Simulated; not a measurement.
# La4Pb2Zn10, a composed functional: a self-consistent calculation at fixed positions

Program: an electronic-structure code (development build), plane waves with its own PAW datasets. The cell matches entry 4335666 of the Crystallography Open Database, at 0.988 times its volume per atom.

## Input

Lengths are in Å, energies in eV and positions fractional. Keys for the starting density, mixing and convergence are left out.

```yaml
crystal:
  lattice:
    - [4.537223, 0.0, 0.0]
    - [2.268612, -8.385794, 0.0]
    - [0.0, 0.0, -9.136304]
  atoms:
    - { symbol: La, position: [0.7941, 0.4118, 0.75] }
    - { symbol: La, position: [0.2059, 0.5882, 0.25] }
    - { symbol: La, position: [0.0, 0.0, 0.0] }
    - { symbol: La, position: [0.0, 0.0, 0.5] }
    - { symbol: Pb, position: [0.44414, 0.11172, 0.75] }
    - { symbol: Pb, position: [0.55586, 0.88828, 0.25] }
    - { symbol: Zn, position: [0.18537, 0.62926, 0.89151] }
    - { symbol: Zn, position: [0.81463, 0.37074, 0.39151] }
    - { symbol: Zn, position: [0.81463, 0.37074, 0.10849] }
    - { symbol: Zn, position: [0.18537, 0.62926, 0.60849] }
    - { symbol: Zn, position: [0.34295, 0.3141, 0.98612] }
    - { symbol: Zn, position: [0.65705, 0.6859, 0.48612] }
    - { symbol: Zn, position: [0.65705, 0.6859, 0.01388] }
    - { symbol: Zn, position: [0.34295, 0.3141, 0.51388] }
    - { symbol: Zn, position: [0.60411, 0.79178, 0.75] }
    - { symbol: Zn, position: [0.39589, 0.20822, 0.25] }
kpoints:
  mp_grid: { grid: [4, 2, 2], shift: [0.0, 0.0, 0.0] }
magnetization:
  spin_polarized: false
scf:
  occupations: { method: fermi_dirac }
  lower_state_search: "off"
hamiltonian:
  pseudopotentials: { kind: paw }
  xc: { exchange: r2scan, correlation: pbe }
basis:
  ecutwfc: 500
```

## Result

- Free energy: -82151.9874 eV per cell, -5134.4992 eV per atom (its zero depends on the PAW datasets)
- Energy extrapolated to zero smearing: -82151.8667 eV per cell
- Valence electrons: 192
- k-points at the start of the run: 12
- Spin: not polarised

Electrons near each atom are the smooth valence density's integral over a sphere (radii in Å: La 1.40, Pb 1.40, Zn 1.40). The spheres may overlap, only waves up to 11 Å⁻¹ are summed, and the values aren't ionic charges.

| Atom | Electrons |
|---|---|
| La 1 | 8.23 |
| La 2 | 8.23 |
| La 3 | 8.11 |
| La 4 | 8.11 |
| Pb 5 | 12.29 |
| Pb 6 | 12.29 |
| Zn 7 | 11.34 |
| Zn 8 | 11.34 |
| Zn 9 | 11.34 |
| Zn 10 | 11.34 |
| Zn 11 | 11.38 |
| Zn 12 | 11.38 |
| Zn 13 | 11.38 |
| Zn 14 | 11.38 |
| Zn 15 | 11.23 |
| Zn 16 | 11.23 |

Long-wave Fourier components of the smooth valence density, as its integral over the cell times exp(-iG·r), in electrons:

| h k l | d, Å | Re | Im |
|---|---|---|---|
| 0 1 0 | 8.386 | -21.0 | 0.00 |
| 0 1 1 | 6.178 | -13.3 | 0.00 |
| 0 1 -1 | 6.178 | 13.3 | 0.00 |
| 0 0 2 | 4.568 | 7.01 | 0.00 |
| 1 0 0 | 4.380 | -24.8 | 0.00 |
| 1 1 0 | 4.380 | -24.8 | 0.00 |
| 0 2 0 | 4.193 | -25.2 | 0.00 |
| 0 1 2 | 4.011 | -18.4 | 0.00 |
| 0 1 -2 | 4.011 | -18.4 | 0.00 |
| 1 0 1 | 3.949 | 8.81 | 0.00 |
| 1 0 -1 | 3.949 | -8.81 | 0.00 |
| 1 1 1 | 3.949 | -8.80 | 0.00 |
| 1 1 -1 | 3.949 | 8.80 | 0.00 |
| 0 2 1 | 3.811 | 20.6 | 0.00 |

This state isn't known to be the ground state.
